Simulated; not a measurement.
# Cd3Ca, r2SCAN: a self-consistent calculation at fixed positions

Program: an electronic-structure code (development build), plane waves with its own PAW datasets. The cell is a known structure type with other elements put in, at an estimated volume. It was generated, and needn't be a real material.

## Input

Lengths are in Å, energies in eV and positions fractional. Keys for the starting density, mixing and convergence are left out.

```yaml
crystal:
  lattice:
    - [4.508862, 0.0, 0.0]
    - [0.0, 4.508862, 0.0]
    - [0.0, 0.0, 4.398466]
  atoms:
    - { symbol: Cd, position: [0.0, 0.5, 0.5] }
    - { symbol: Cd, position: [0.5, 0.0, 0.5] }
    - { symbol: Cd, position: [0.5, 0.5, 0.0] }
    - { symbol: Ca, position: [0.0, 0.0, 0.0] }
kpoints:
  mp_grid: { grid: [4, 4, 4], shift: [0.0, 0.0, 0.5] }
magnetization:
  spin_polarized: false
scf:
  occupations: { method: gaussian, width: 0.0107 }
  lower_state_search: "off"
hamiltonian:
  pseudopotentials: { kind: paw }
  xc: r2scan
basis:
  ecutwfc: 500
```

## Result

- Free energy: -26626.9566 eV per cell, -6656.7391 eV per atom (its zero depends on the PAW datasets)
- Energy extrapolated to zero smearing: -26626.9562 eV per cell
- Valence electrons: 70
- k-points at the start of the run: 12
- Spin: not polarised

Electrons near each atom are the smooth valence density's integral over a sphere (radii in Å: Cd 1.40, Ca 1.40). The spheres may overlap, only waves up to 11 Å⁻¹ are summed, and the values aren't ionic charges.

| Atom | Electrons |
|---|---|
| Cd 1 | 18.80 |
| Cd 2 | 18.80 |
| Cd 3 | 18.79 |
| Ca 4 | 8.52 |

Long-wave Fourier components of the smooth valence density, as its integral over the cell times exp(-iG·r), in electrons:

| h k l | d, Å | Re | Im |
|---|---|---|---|
| 0 1 0 | 4.509 | -9.19 | 0.00 |
| 1 0 0 | 4.509 | -9.19 | 0.00 |
| 0 0 1 | 4.399 | -9.10 | 0.00 |
| 1 1 0 | 3.188 | -8.19 | 0.00 |
| 1 -1 0 | 3.188 | -8.19 | 0.00 |
| 0 1 1 | 3.148 | -8.10 | 0.00 |
| 0 1 -1 | 3.148 | -8.10 | 0.00 |
| 1 0 1 | 3.148 | -8.10 | 0.00 |
| 1 0 -1 | 3.148 | -8.10 | 0.00 |
| 1 1 1 | 2.581 | 40.8 | 0.00 |
| 1 1 -1 | 2.581 | 40.8 | 0.00 |
| 1 -1 1 | 2.581 | 40.8 | 0.00 |
| 1 -1 -1 | 2.581 | 40.8 | 0.00 |
| 0 2 0 | 2.254 | 35.9 | 0.00 |

This state isn't known to be the ground state.
